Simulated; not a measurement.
# BaKO6NaOs, PBE: a self-consistent calculation at fixed positions

Program: an electronic-structure code (development build), plane waves with its own PAW datasets. The cell is a crystal's, with a point defect. It was generated, and needn't be a real material.

## Input

Lengths are in Å, energies in eV and positions fractional. Keys for the starting density, mixing and convergence are left out.

```yaml
crystal:
  lattice:
    - [0.187962, 4.227305, 4.279821]
    - [3.914111, 0.229135, 4.238648]
    - [4.248733, 4.520755, -0.105488]
  atoms:
    - { symbol: Ba, position: [0.251431, 0.247341, 0.243238] }
    - { symbol: K, position: [0.751533, 0.750219, 0.74713] }
    - { symbol: O, position: [0.770184, 0.230784, 0.225823] }
    - { symbol: O, position: [0.22696, 0.766639, 0.232364] }
    - { symbol: O, position: [0.227783, 0.769639, 0.773519] }
    - { symbol: O, position: [0.772806, 0.23035, 0.773612] }
    - { symbol: O, position: [0.232986, 0.2228, 0.770865] }
    - { symbol: O, position: [0.773039, 0.773281, 0.227258] }
    - { symbol: Na, position: [0.499966, 0.498472, 0.497411] }
    - { symbol: Os, position: [0.000615, 0.995132, 0.006534] }
kpoints:
  mp_grid: { grid: [4, 4, 4], shift: [0.5, 0.0, 0.5] }
magnetization:
  spin_polarized: false
scf:
  occupations: { method: cold, width: 0.1167 }
  lower_state_search: "off"
hamiltonian:
  pseudopotentials: { kind: paw }
  xc: pbe
basis:
  ecutwfc: 420
```

## Result

- Free energy: -23764.2807 eV per cell, -2376.4281 eV per atom (its zero depends on the PAW datasets)
- Energy extrapolated to zero smearing: -23764.2807 eV per cell
- Valence electrons: 80
- k-points at the start of the run: 32
- Spin: not polarised

Electrons near each atom are the smooth valence density's integral over a sphere (radii in Å: Ba 1.40, K 1.40, O 0.95, Na 1.40, Os 1.40). The spheres may overlap, only waves up to 11 Å⁻¹ are summed, and the values aren't ionic charges.

| Atom | Electrons |
|---|---|
| Ba 1 | 7.34 |
| K 2 | 7.86 |
| O 3 | 5.71 |
| O 4 | 5.63 |
| O 5 | 5.68 |
| O 6 | 5.60 |
| O 7 | 5.59 |
| O 8 | 5.64 |
| Na 9 | 8.61 |
| Os 10 | 15.89 |

Long-wave Fourier components of the smooth valence density, as its integral over the cell times exp(-iG·r), in electrons:

| h k l | d, Å | Re | Im |
|---|---|---|---|
| 0 0 1 | 5.112 | 9.38 | -0.05 |
| 1 1 1 | 4.945 | 9.10 | -1.01 |
| 1 0 0 | 4.642 | 8.54 | 0.69 |
| 0 1 0 | 4.575 | 8.46 | 1.09 |
| 1 1 0 | 4.310 | 17.8 | 0.64 |
| 1 0 1 | 4.233 | 17.8 | -0.49 |
| 0 1 1 | 3.962 | 17.7 | -0.25 |
| 1 1 2 | 3.094 | 16.2 | 0.47 |
| 0 1 -1 | 3.038 | 15.6 | 0.06 |
| 2 1 1 | 3.003 | 15.5 | 0.51 |
| 1 0 -1 | 2.968 | 15.4 | 0.26 |
| 1 2 1 | 2.869 | 14.9 | 0.47 |
| 1 -1 0 | 2.726 | 13.9 | -0.70 |
| 1 0 2 | 2.656 | 0.55 | -2.55 |

This state isn't known to be the ground state.
